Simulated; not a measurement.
# O, PBE: a self-consistent calculation at fixed positions

Program: an electronic-structure code (development build), plane waves with its own PAW datasets. The system is an isolated atom, molecule or cluster in a periodic box.

## Input

Lengths are in Å, energies in eV and positions fractional. Keys for the starting density, mixing and convergence are left out.

```yaml
crystal:
  lattice:
    - [9.708891, 0.0, 0.0]
    - [0.0, 9.096589, 0.0]
    - [0.0, 0.0, 5.873806]
  atoms:
    - { symbol: O, position: [0.880393, 0.521257, 0.291108] }
kpoints:
  mp_grid: { grid: [1, 1, 1], shift: [0.0, 0.0, 0.0] }
magnetization:
  spin_polarized: false
scf:
  occupations: { method: fermi_dirac }
  lower_state_search: "off"
hamiltonian:
  pseudopotentials: { kind: paw }
  xc: pbe
basis:
  ecutwfc: 420
```

## Result

- Free energy: -560.3341 eV per cell, -560.3341 eV per atom (its zero depends on the PAW datasets)
- Energy extrapolated to zero smearing: -560.1432 eV per cell
- Valence electrons: 6
- k-points at the start of the run: 1
- Spin: not polarised

Electrons near each atom are the smooth valence density's integral over a sphere (radii in Å: O 0.95). The spheres may overlap, only waves up to 11 Å⁻¹ are summed, and the values aren't ionic charges.

| Atom | Electrons |
|---|---|
| O 1 | 5.00 |

Long-wave Fourier components of the smooth valence density, as its integral over the cell times exp(-iG·r), in electrons:

| h k l | d, Å | Re | Im |
|---|---|---|---|
| 1 0 0 | 9.709 | 4.22 | 3.94 |
| 0 1 0 | 9.097 | -5.69 | 0.77 |
| 1 1 0 | 6.638 | -4.51 | -3.21 |
| 1 -1 0 | 6.638 | -3.51 | -4.29 |
| 0 0 1 | 5.874 | -1.39 | -5.24 |
| 1 0 1 | 5.026 | 2.48 | -4.61 |
| 1 0 -1 | 5.026 | -4.43 | 2.78 |
| 0 1 1 | 4.934 | 1.99 | 4.81 |
| 0 1 -1 | 4.934 | 0.65 | -5.16 |
| 2 0 0 | 4.854 | 0.35 | 5.17 |
| 0 2 0 | 4.548 | 4.90 | -1.34 |
| 1 1 1 | 4.399 | -1.77 | 4.71 |
| 1 1 -1 | 4.399 | 3.86 | -3.22 |
| 1 -1 1 | 4.399 | -2.95 | 4.07 |

This state isn't known to be the ground state.
